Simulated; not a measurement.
# PCr, RPBE: a self-consistent calculation at fixed positions

Program: an electronic-structure code (development build), plane waves with its own PAW datasets. The cell is a known structure type with other elements put in, at an estimated volume. It was generated, and needn't be a real material.

## Input

Lengths are in Å, energies in eV and positions fractional. Keys for the starting density, mixing and convergence are left out.

```yaml
crystal:
  lattice:
    - [0.0, 2.172669, 2.172669]
    - [2.172669, 0.0, 2.172669]
    - [2.172669, 2.172669, 0.0]
  atoms:
    - { symbol: P, position: [0.5, 0.5, 0.5] }
    - { symbol: Cr, position: [0.0, 0.0, 0.0] }
kpoints:
  mp_grid: { grid: [7, 7, 7], shift: [0.0, 0.0, 0.0] }
magnetization:
  spin_polarized: false
scf:
  occupations: { method: fermi_dirac }
  lower_state_search: "off"
hamiltonian:
  pseudopotentials: { kind: paw }
  xc: rpbe
basis:
  ecutwfc: 420
```

## Result

- Free energy: -4140.0364 eV per cell, -2070.0182 eV per atom (its zero depends on the PAW datasets)
- Energy extrapolated to zero smearing: -4139.9997 eV per cell
- Valence electrons: 19
- k-points at the start of the run: 20
- Spin: not polarised

Electrons near each atom are the smooth valence density's integral over a sphere (radii in Å: P 1.39, Cr 1.40). The spheres may overlap, only waves up to 11 Å⁻¹ are summed, and the values aren't ionic charges.

| Atom | Electrons |
|---|---|
| P 1 | 5.93 |
| Cr 2 | 14.87 |

Long-wave Fourier components of the smooth valence density, as the integral over the cell of the density times exp(-iG·r), in electrons:

| h k l | d, Å | Re | Im |
|---|---|---|---|
| 0 0 1 | 2.509 | 7.15 | 0.00 |
| 0 1 0 | 2.509 | 7.15 | 0.00 |
| 1 0 0 | 2.509 | 7.15 | 0.00 |
| 1 1 1 | 2.509 | 7.15 | 0.00 |
| 0 1 1 | 2.173 | 7.83 | 0.00 |
| 1 0 1 | 2.173 | 7.83 | 0.00 |
| 1 1 0 | 2.173 | 7.83 | 0.00 |
| 0 1 -1 | 1.536 | 4.46 | 0.00 |
| 1 0 -1 | 1.536 | 4.46 | 0.00 |
| 1 1 2 | 1.536 | 4.46 | 0.00 |
| 1 2 1 | 1.536 | 4.46 | 0.00 |
| 1 -1 0 | 1.536 | 4.46 | 0.00 |
| 2 1 1 | 1.536 | 4.46 | 0.00 |
| 0 1 2 | 1.310 | 3.73 | 0.00 |

This state isn't known to be the ground state. Spin polarisation was switched off, and a magnetic state may lie much lower.
